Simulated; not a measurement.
# Gd2Co2O6, BLYP: a self-consistent calculation at fixed positions

Program: an electronic-structure code (development build), plane waves with its own PAW datasets. The cell is a known structure type with other elements put in, at an estimated volume. It was generated, and needn't be a real material.

## Input

Lengths are in Å, energies in eV and positions fractional. Keys for the starting density, mixing and convergence are left out.

```yaml
crystal:
  lattice:
    - [1.84200736, 3.19044617, 0.0]
    - [-1.84200736, 3.19044617, 0.0]
    - [0.0, 0.0, 10.5314751]
  atoms:
    - { symbol: Gd, position: [0.0, 0.0, 0.0] }
    - { symbol: Gd, position: [0.0, 0.0, 0.5] }
    - { symbol: Co, position: [0.3333, 0.3334, 0.25] }
    - { symbol: Co, position: [0.6666, 0.6667, 0.75] }
    - { symbol: O, position: [0.0, 0.0, 0.25] }
    - { symbol: O, position: [0.0, 0.0, 0.75] }
    - { symbol: O, position: [0.3333, 0.3334, 0.077] }
    - { symbol: O, position: [0.6666, 0.6667, 0.577] }
    - { symbol: O, position: [0.3333, 0.3334, 0.423] }
    - { symbol: O, position: [0.6667, 0.6667, 0.923] }
kpoints:
  mp_grid: { grid: [6, 6, 2], shift: [0.0, 0.0, 0.5] }
magnetization:
  spin_polarized: false
scf:
  occupations: { method: fermi_dirac }
  lower_state_search: "off"
hamiltonian:
  pseudopotentials: { kind: paw }
  xc: blyp
basis:
  ecutwfc: 420
```

## Result

- Free energy: -32384.5726 eV per cell, -3238.4573 eV per atom (its zero depends on the PAW datasets)
- Energy extrapolated to zero smearing: -32384.0041 eV per cell
- Valence electrons: 106
- k-points at the start of the run: 36
- Spin: not polarised

Electrons near each atom are the smooth valence density's integral over a sphere (radii in Å: Gd 1.40, Co 1.39, O 0.95). The spheres may overlap, only waves up to 11 Å⁻¹ are summed, and the values aren't ionic charges.

| Atom | Electrons |
|---|---|
| Gd 1 | 15.96 |
| Gd 2 | 15.96 |
| Co 3 | 17.18 |
| Co 4 | 17.18 |
| O 5 | 5.55 |
| O 6 | 5.55 |
| O 7 | 5.76 |
| O 8 | 5.76 |
| O 9 | 5.76 |
| O 10 | 5.76 |

Long-wave Fourier components of the smooth valence density, as its integral over the cell times exp(-iG·r), in electrons:

| h k l | d, Å | Re | Im |
|---|---|---|---|
| 0 0 2 | 5.266 | 0.54 | 0.00 |
| 0 1 0 | 3.190 | 9.19 | 0.01 |
| 1 0 0 | 3.190 | 9.20 | -0.01 |
| 1 1 0 | 3.190 | 9.20 | 0.00 |
| 0 1 1 | 3.053 | -29.2 | 0.01 |
| 0 1 -1 | 3.053 | 29.2 | -0.01 |
| 1 0 1 | 3.053 | -29.2 | -0.01 |
| 1 0 -1 | 3.053 | 29.2 | 0.01 |
| 1 1 1 | 3.053 | 29.2 | 0.00 |
| 1 1 -1 | 3.053 | -29.2 | 0.00 |
| 0 1 2 | 2.729 | 18.0 | 0.00 |
| 0 1 -2 | 2.729 | 18.0 | 0.00 |
| 1 0 2 | 2.729 | 18.0 | 0.00 |
| 1 0 -2 | 2.729 | 18.0 | 0.00 |

This state isn't known to be the ground state.
